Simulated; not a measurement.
# Ca2Al2F10, r2SCAN: a self-consistent calculation at fixed positions

Program: an electronic-structure code (development build), plane waves with its own PAW datasets. The cell is a crystal's, with a point defect. It was generated, and needn't be a real material. It carries a charge of -1 e.

## Input

Lengths are in Å, energies in eV and positions fractional. Keys for the starting density, mixing and convergence are left out.

```yaml
crystal:
  lattice:
    - [4.35893, 3.152403, 0.013594]
    - [4.361597, -3.15608, 0.002419]
    - [3.101276, -0.013091, -6.694047]
  atoms:
    - { symbol: Ca, position: [0.559196, 0.46612, 0.749996] }
    - { symbol: Ca, position: [0.454425, 0.539506, 0.263985] }
    - { symbol: Al, position: [0.992924, 0.996715, 0.99709] }
    - { symbol: F, position: [0.016435, 0.992279, 0.50198] }
    - { symbol: Al, position: [0.905586, 0.069918, 0.752804] }
    - { symbol: F, position: [0.033893, 0.951116, 0.25206] }
    - { symbol: F, position: [0.734584, 0.311614, 0.026361] }
    - { symbol: F, position: [0.723299, 0.268152, 0.473352] }
    - { symbol: F, position: [0.247007, 0.737794, 0.984293] }
    - { symbol: F, position: [0.318158, 0.742794, 0.529287] }
    - { symbol: F, position: [0.755101, 0.781396, 0.125335] }
    - { symbol: F, position: [0.191235, 0.248193, 0.381384] }
    - { symbol: F, position: [0.211792, 0.21905, 0.89781] }
    - { symbol: F, position: [0.804035, 0.75327, 0.601038] }
kpoints:
  mp_grid: { grid: [4, 4, 3], shift: [0.5, 0.5, 0.0] }
magnetization:
  spin_polarized: false
scf:
  occupations: { method: fermi_dirac }
  lower_state_search: "off"
hamiltonian:
  pseudopotentials: { kind: paw }
  xc: r2scan
total_charge: -1
basis:
  ecutwfc: 500
```

## Result

- Free energy: -12817.7123 eV per cell, -915.5509 eV per atom (its zero depends on the PAW datasets)
- Energy extrapolated to zero smearing: -12817.6175 eV per cell
- Valence electrons: 97
- k-points at the start of the run: 24
- Spin: not polarised

Electrons near each atom are the smooth valence density's integral over a sphere (radii in Å: Ca 1.40, Al 1.40, F 0.96). The spheres may overlap, only waves up to 11 Å⁻¹ are summed, and the values aren't ionic charges.

| Atom | Electrons |
|---|---|
| Ca 1 | 8.74 |
| Ca 2 | 8.57 |
| Al 3 | 5.44 |
| F 4 | 6.77 |
| Al 5 | 2.52 |
| F 6 | 6.80 |
| F 7 | 6.81 |
| F 8 | 6.74 |
| F 9 | 6.87 |
| F 10 | 6.75 |
| F 11 | 6.81 |
| F 12 | 6.71 |
| F 13 | 6.81 |
| F 14 | 6.72 |

Long-wave Fourier components of the smooth valence density, as the integral over the cell of the density times exp(-iG·r), in electrons:

| h k l | d, Å | Re | Im |
|---|---|---|---|
| 0 0 1 | 6.700 | -5.85 | -6.43 |
| 1 0 0 | 4.936 | 3.04 | 0.20 |
| 0 1 0 | 4.933 | -0.65 | 2.46 |
| 0 1 1 | 4.592 | -2.33 | -5.83 |
| 1 0 1 | 4.578 | -5.47 | -5.24 |
| 1 1 1 | 4.284 | -3.55 | -3.97 |
| 1 1 0 | 3.960 | 28.5 | -4.82 |
| 1 0 -1 | 3.559 | -1.39 | 4.14 |
| 0 1 -1 | 3.550 | -6.00 | 3.61 |
| 0 0 2 | 3.350 | 13.6 | 0.35 |
| 1 1 2 | 3.338 | 11.9 | -2.20 |
| 0 1 2 | 3.189 | 31.6 | -1.64 |
| 1 0 2 | 3.179 | 29.3 | 1.06 |
| 1 -1 0 | 3.154 | 22.0 | -3.31 |

This state isn't known to be the ground state.
